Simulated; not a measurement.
# Be4C2, PBEsol with spin-orbit coupling: a self-consistent calculation at fixed positions

Program: an electronic-structure code (development build), plane waves with its own PAW datasets. The cell is a crystal's, with a point defect. It was generated, and needn't be a real material.

## Input

Lengths are in Å, energies in eV and positions fractional. Keys for the starting density, mixing and convergence are left out.

```yaml
crystal:
  lattice:
    - [-4.311348, 2.28901, 2.257541]
    - [2.160296, 0.008977, 2.257807]
    - [2.076867, 2.03899, 0.092406]
  atoms:
    - { symbol: Be, position: [0.027662, 0.315354, 0.391868] }
    - { symbol: Be, position: [0.618771, 0.904546, 0.91704] }
    - { symbol: Be, position: [0.411292, 0.137686, 0.099916] }
    - { symbol: C, position: [0.894428, 0.609799, 0.631763] }
    - { symbol: C, position: [0.980556, 0.013782, 0.954869] }
    - { symbol: Be, position: [0.485221, 0.413313, 0.537981] }
kpoints:
  mp_grid: { grid: [4, 7, 7], shift: [0.5, 0.0, 0.0] }
magnetization:
  noncollinear: true
  spin_orbit: true
scf:
  occupations: { method: fermi_dirac, width: 0.0451 }
hamiltonian:
  pseudopotentials: { kind: paw_fr }
  xc: pbesol
basis:
  ecutwfc: 420
```

## Result

- Free energy: -843.2306 eV per cell, -140.5384 eV per atom (its zero depends on the PAW datasets)
- Energy extrapolated to zero smearing: -843.2268 eV per cell
- Valence electrons: 16
- k-points at the start of the run: 98
- Spin: spinor wavefunctions, with every site's spin moment under 0.01 μB

Electrons near each atom are the smooth valence density's integral over a sphere (radii in Å: Be 1.31, C 1.06). The spheres may overlap, only waves up to 11 Å⁻¹ are summed, and the values aren't ionic charges.

| Atom | Electrons |
|---|---|
| Be 1 | 4.01 |
| Be 2 | 3.16 |
| Be 3 | 2.97 |
| C 4 | 3.94 |
| C 5 | 4.19 |
| Be 6 | 3.33 |

Long-wave Fourier components of the smooth valence density, as its integral over the cell times exp(-iG·r), in electrons:

| h k l | d, Å | Re | Im |
|---|---|---|---|
| 1 0 0 | 5.142 | 3.44 | 2.20 |
| 0 1 0 | 2.647 | 0.58 | 0.15 |
| 2 0 0 | 2.571 | 3.54 | 2.14 |
| 1 -1 -1 | 2.569 | 0.46 | 1.12 |
| 0 1 1 | 2.506 | 2.50 | -0.94 |
| 1 -1 0 | 2.499 | 1.49 | -1.24 |
| 0 0 1 | 2.459 | 0.51 | 1.87 |
| 1 0 -1 | 2.369 | 1.34 | -1.69 |
| 1 1 0 | 2.231 | -0.28 | 0.10 |
| 2 -1 -1 | 2.134 | 0.08 | 0.17 |
| 1 0 1 | 2.094 | -0.30 | 0.75 |
| 1 1 1 | 2.031 | 1.73 | -0.35 |
| 2 -1 0 | 1.988 | 1.59 | -0.38 |
| 2 0 -1 | 1.937 | 1.74 | -1.07 |

This state isn't known to be the ground state.
